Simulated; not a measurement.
# Mn4Br4, a composed functional: a self-consistent calculation at fixed positions

Program: an electronic-structure code (development build), plane waves with its own PAW datasets. The cell is a known structure type with other elements put in, at an estimated volume. It was generated, and needn't be a real material.

## Input

Lengths are in Å, energies in eV and positions fractional. Keys for the starting density, mixing and convergence are left out.

```yaml
crystal:
  lattice:
    - [5.24254453, 0.0, 0.0]
    - [0.0, 5.24254453, 0.0]
    - [0.0, 0.0, 5.24254453]
  atoms:
    - { symbol: Mn, position: [0.13683, 0.13683, 0.13683] }
    - { symbol: Mn, position: [0.36317, 0.86317, 0.63683] }
    - { symbol: Mn, position: [0.63683, 0.36317, 0.86317] }
    - { symbol: Mn, position: [0.86317, 0.63683, 0.36317] }
    - { symbol: Br, position: [0.8453, 0.8453, 0.8453] }
    - { symbol: Br, position: [0.6547, 0.1547, 0.3453] }
    - { symbol: Br, position: [0.3453, 0.6547, 0.1547] }
    - { symbol: Br, position: [0.1547, 0.3453, 0.6547] }
kpoints:
  mp_grid: { grid: [4, 4, 4], shift: [0.0, 0.0, 0.0] }
magnetization:
  spin_polarized: false
scf:
  occupations: { method: fermi_dirac, width: 0.0152 }
  lower_state_search: "off"
hamiltonian:
  pseudopotentials: { kind: paw }
  xc: { exchange: { slater: 0.18, b88: 0.82 }, correlation: pbesol }
basis:
  ecutwfc: 420
```

## Result

- Free energy: -26669.6023 eV per cell, -3333.7003 eV per atom (its zero depends on the PAW datasets)
- Energy extrapolated to zero smearing: -26669.5948 eV per cell
- Valence electrons: 88
- k-points at the start of the run: 11
- Spin: not polarised

Electrons near each atom are the smooth valence density's integral over a sphere (radii in Å: Mn 1.40, Br 1.40). The spheres may overlap, only waves up to 11 Å⁻¹ are summed, and the values aren't ionic charges.

| Atom | Electrons |
|---|---|
| Mn 1 | 14.10 |
| Mn 2 | 14.10 |
| Mn 3 | 14.10 |
| Mn 4 | 14.10 |
| Br 5 | 6.12 |
| Br 6 | 6.12 |
| Br 7 | 6.12 |
| Br 8 | 6.12 |

Long-wave Fourier components of the smooth valence density, as its integral over the cell times exp(-iG·r), in electrons:

| h k l | d, Å | Re | Im |
|---|---|---|---|
| 0 1 1 | 3.707 | 0.00 | -15.9 |
| 0 1 -1 | 3.707 | 0.00 | -15.9 |
| 1 0 1 | 3.707 | 0.00 | -15.9 |
| 1 0 -1 | 3.707 | 0.00 | 15.9 |
| 1 1 0 | 3.707 | 0.00 | -15.9 |
| 1 -1 0 | 3.707 | 0.00 | -15.9 |
| 1 1 1 | 3.027 | 13.6 | 11.7 |
| 1 1 -1 | 3.027 | 13.6 | -11.7 |
| 1 -1 1 | 3.027 | 13.6 | -11.7 |
| 1 -1 -1 | 3.027 | 13.6 | 11.7 |
| 0 0 2 | 2.621 | -8.59 | 0.00 |
| 0 2 0 | 2.621 | -8.59 | 0.00 |
| 2 0 0 | 2.621 | -8.59 | 0.00 |
| 0 1 2 | 2.345 | 0.00 | -19.3 |

This state isn't known to be the ground state.
